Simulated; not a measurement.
# LuS2RbAu2Si2Ce, PBE: a self-consistent calculation at fixed positions

Program: an electronic-structure code (development build), plane waves with its own PAW datasets. The cell is a stack of two films. It was generated, and needn't be a real material.

## Input

Lengths are in Å, energies in eV and positions fractional. Keys for the starting density, mixing and convergence are left out.

```yaml
crystal:
  lattice:
    - [4.137881, -0.023168, -0.008674]
    - [0.974178, 3.795482, -0.001121]
    - [-0.027085, 0.003227, 12.889538]
  atoms:
    - { symbol: Lu, position: [0.091073, 0.458242, 0.454427] }
    - { symbol: S, position: [0.068894, 0.493418, 0.050283] }
    - { symbol: S, position: [0.36085, 0.743882, 0.350651] }
    - { symbol: Rb, position: [0.703242, 0.117628, 0.199386] }
    - { symbol: Au, position: [0.787366, 0.885565, 0.911781] }
    - { symbol: Au, position: [0.315439, 0.389412, 0.919108] }
    - { symbol: Si, position: [0.280435, 0.889311, 0.812683] }
    - { symbol: Si, position: [0.235612, 0.930261, 0.594945] }
    - { symbol: Ce, position: [0.699722, 0.405049, 0.6901] }
kpoints:
  mp_grid: { grid: [5, 5, 2], shift: [0.5, 0.0, 0.0] }
magnetization:
  spin_polarized: false
scf:
  occupations: { method: fermi_dirac }
  lower_state_search: "off"
hamiltonian:
  pseudopotentials: { kind: paw }
  xc: pbe
basis:
  ecutwfc: 420
```

## Result

- Free energy: -53950.6937 eV per cell, -5994.5215 eV per atom (its zero depends on the PAW datasets)
- Energy extrapolated to zero smearing: -53950.5714 eV per cell
- Valence electrons: 104
- k-points at the start of the run: 26
- Spin: not polarised

Electrons near each atom are the smooth valence density's integral over a sphere (radii in Å: Lu 1.40, S 1.32, Rb 1.40, Au 1.40, Si 1.40, Ce 1.40). The spheres may overlap, only waves up to 11 Å⁻¹ are summed, and the values aren't ionic charges.

| Atom | Electrons |
|---|---|
| Lu 1 | 23.12 |
| S 2 | 6.00 |
| S 3 | 5.54 |
| Rb 4 | 7.52 |
| Au 5 | 18.26 |
| Au 6 | 18.73 |
| Si 7 | 3.86 |
| Si 8 | 3.43 |
| Ce 9 | 9.45 |

Long-wave Fourier components of the smooth valence density, as its integral over the cell times exp(-iG·r), in electrons:

| h k l | d, Å | Re | Im |
|---|---|---|---|
| 0 0 1 | 12.889 | 7.39 | 13.4 |
| 0 0 2 | 6.445 | 24.2 | 31.9 |
| 0 0 3 | 4.296 | -7.51 | 11.2 |
| 1 0 0 | 4.014 | 11.2 | -6.73 |
| 1 0 -1 | 3.837 | -8.37 | 16.5 |
| 1 0 1 | 3.828 | -18.0 | 5.74 |
| 0 1 0 | 3.801 | -20.9 | -6.37 |
| 0 1 1 | 3.646 | 15.6 | 2.86 |
| 0 1 -1 | 3.645 | 16.7 | 1.94 |
| 1 0 -2 | 3.413 | 5.59 | -21.1 |
| 1 0 2 | 3.401 | 29.0 | -11.8 |
| 0 1 2 | 3.275 | -22.8 | -8.30 |
| 0 1 -2 | 3.273 | -12.6 | 5.68 |
| 0 0 4 | 3.222 | -6.56 | 39.6 |

This state isn't known to be the ground state.
